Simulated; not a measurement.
# Si2Pb2Zr2, PBE: a self-consistent calculation at fixed positions

Program: an electronic-structure code (development build), plane waves with its own PAW datasets. The cell is a known structure type with other elements put in, at an estimated volume. It was generated, and needn't be a real material.

## Input

Lengths are in Å, energies in eV and positions fractional. Keys for the starting density, mixing and convergence are left out.

```yaml
crystal:
  lattice:
    - [3.760975, 0.0, 0.0]
    - [0.0, 3.760975, 0.0]
    - [0.0, 0.0, 8.67598]
  atoms:
    - { symbol: Si, position: [0.0, 0.0, 0.0] }
    - { symbol: Si, position: [0.5, 0.5, 0.0] }
    - { symbol: Pb, position: [0.5, 0.0, 0.6219] }
    - { symbol: Pb, position: [0.0, 0.5, 0.3781] }
    - { symbol: Zr, position: [0.5, 0.0, 0.2574] }
    - { symbol: Zr, position: [0.0, 0.5, 0.7426] }
kpoints:
  mp_grid: { grid: [5, 5, 2], shift: [0.5, 0.5, 0.5] }
magnetization:
  spin_polarized: false
scf:
  occupations: { method: fermi_dirac }
  lower_state_search: "off"
hamiltonian:
  pseudopotentials: { kind: paw }
  xc: pbe
basis:
  ecutwfc: 420
```

## Result

- Free energy: -33452.4736 eV per cell, -5575.4123 eV per atom (its zero depends on the PAW datasets)
- Energy extrapolated to zero smearing: -33452.4125 eV per cell
- Valence electrons: 60
- k-points at the start of the run: 6
- Spin: not polarised

Electrons near each atom are the smooth valence density's integral over a sphere (radii in Å: Si 1.40, Pb 1.40, Zr 1.40). The spheres may overlap, only waves up to 11 Å⁻¹ are summed, and the values aren't ionic charges.

| Atom | Electrons |
|---|---|
| Si 1 | 3.29 |
| Si 2 | 3.29 |
| Pb 3 | 12.32 |
| Pb 4 | 12.32 |
| Zr 5 | 10.15 |
| Zr 6 | 10.15 |

Long-wave Fourier components of the smooth valence density, as its integral over the cell times exp(-iG·r), in electrons:

| h k l | d, Å | Re | Im |
|---|---|---|---|
| 0 0 1 | 8.676 | -12.6 | 0.00 |
| 0 0 2 | 4.338 | -11.4 | 0.00 |
| 0 1 1 | 3.451 | 0.00 | -1.83 |
| 0 1 -1 | 3.451 | 0.00 | 1.83 |
| 1 0 1 | 3.451 | 0.00 | 1.83 |
| 1 0 -1 | 3.451 | 0.00 | -1.83 |
| 0 0 3 | 2.892 | 12.9 | 0.00 |
| 0 1 2 | 2.842 | 0.00 | -13.1 |
| 0 1 -2 | 2.842 | 0.00 | 13.1 |
| 1 0 2 | 2.842 | 0.00 | 13.1 |
| 1 0 -2 | 2.842 | 0.00 | -13.1 |
| 1 1 0 | 2.659 | -21.6 | 0.00 |
| 1 -1 0 | 2.659 | -21.6 | 0.00 |
| 1 1 1 | 2.543 | 10.3 | 0.00 |

This state isn't known to be the ground state.
